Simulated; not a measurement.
# Ti2Ho2As2, r2SCAN: a self-consistent calculation at fixed positions

Program: an electronic-structure code (development build), plane waves with its own PAW datasets. The cell is a known structure type with other elements put in, at an estimated volume. It was generated, and needn't be a real material.

## Input

Lengths are in Å, energies in eV and positions fractional. Keys for the starting density, mixing and convergence are left out.

```yaml
crystal:
  lattice:
    - [4.20140377, 0.0, 0.0]
    - [0.0, 4.20140377, 0.0]
    - [0.0, 0.0, 7.06427776]
  atoms:
    - { symbol: Ti, position: [0.0, 0.0, 0.0], spin: 1.0 }
    - { symbol: Ti, position: [0.5, 0.5, 0.0], spin: -1.0 }
    - { symbol: Ho, position: [0.5, 0.0, 0.76], spin: 4.0 }
    - { symbol: Ho, position: [0.0, 0.5, 0.24], spin: -4.0 }
    - { symbol: As, position: [0.5, 0.0, 0.24] }
    - { symbol: As, position: [0.0, 0.5, 0.76] }
kpoints:
  mp_grid: { grid: [4, 4, 3], shift: [0.5, 0.5, 0.0] }
magnetization:
  spin_polarized: true
scf:
  occupations: { method: fermi_dirac }
hamiltonian:
  pseudopotentials: { kind: paw }
  xc: r2scan
basis:
  ecutwfc: 500
```

## Result

- Free energy: -37403.9468 eV per cell, -6233.9911 eV per atom (its zero depends on the PAW datasets)
- Energy extrapolated to zero smearing: -37403.8313 eV per cell
- Valence electrons: 96
- k-points at the start of the run: 24 (the crystal's symmetry wasn't imposed)
- Spin: collinear
- Total spin moment of the cell: about 0.0 μB

Electrons near each atom are the smooth valence density's integral over a sphere (radii in Å: Ti 1.40, Ho 1.40, As 1.40). The spheres may overlap, only waves up to 11 Å⁻¹ are summed, and the values aren't ionic charges. The spin moments are the program's own, from other spheres that don't overlap.

| Atom | Electrons | Spin moment, μB |
|---|---|---|
| Ti 1 | 11.36 | 0.17 |
| Ti 2 | 11.36 | -0.17 |
| Ho 3 | 19.13 | 3.80 |
| Ho 4 | 19.13 | -3.80 |
| As 5 | 14.30 | 0.01 |
| As 6 | 14.30 | -0.01 |

Long-wave Fourier components of the smooth valence density, as its integral over the cell times exp(-iG·r), in electrons:

| h k l | d, Å | Re | Im |
|---|---|---|---|
| 0 0 1 | 7.064 | 25.9 | 0.00 |
| 0 1 1 | 3.611 | 0.00 | 7.64 |
| 0 1 -1 | 3.611 | 0.00 | -7.64 |
| 1 0 1 | 3.611 | 0.01 | -7.64 |
| 1 0 -1 | 3.611 | -0.01 | 7.64 |
| 0 0 2 | 3.532 | -35.1 | 0.00 |
| 1 1 0 | 2.971 | -32.2 | 0.00 |
| 1 -1 0 | 2.971 | -32.2 | -0.01 |
| 1 1 1 | 2.739 | 10.7 | 0.00 |
| 1 1 -1 | 2.739 | 10.7 | 0.00 |
| 1 -1 1 | 2.739 | 10.7 | 0.00 |
| 1 -1 -1 | 2.739 | 10.7 | 0.00 |
| 0 1 2 | 2.704 | 0.00 | 0.91 |
| 0 1 -2 | 2.704 | 0.00 | -0.91 |

This state isn't known to be the ground state. An open f shell has many self-consistent states, and a run often ends in a higher one.
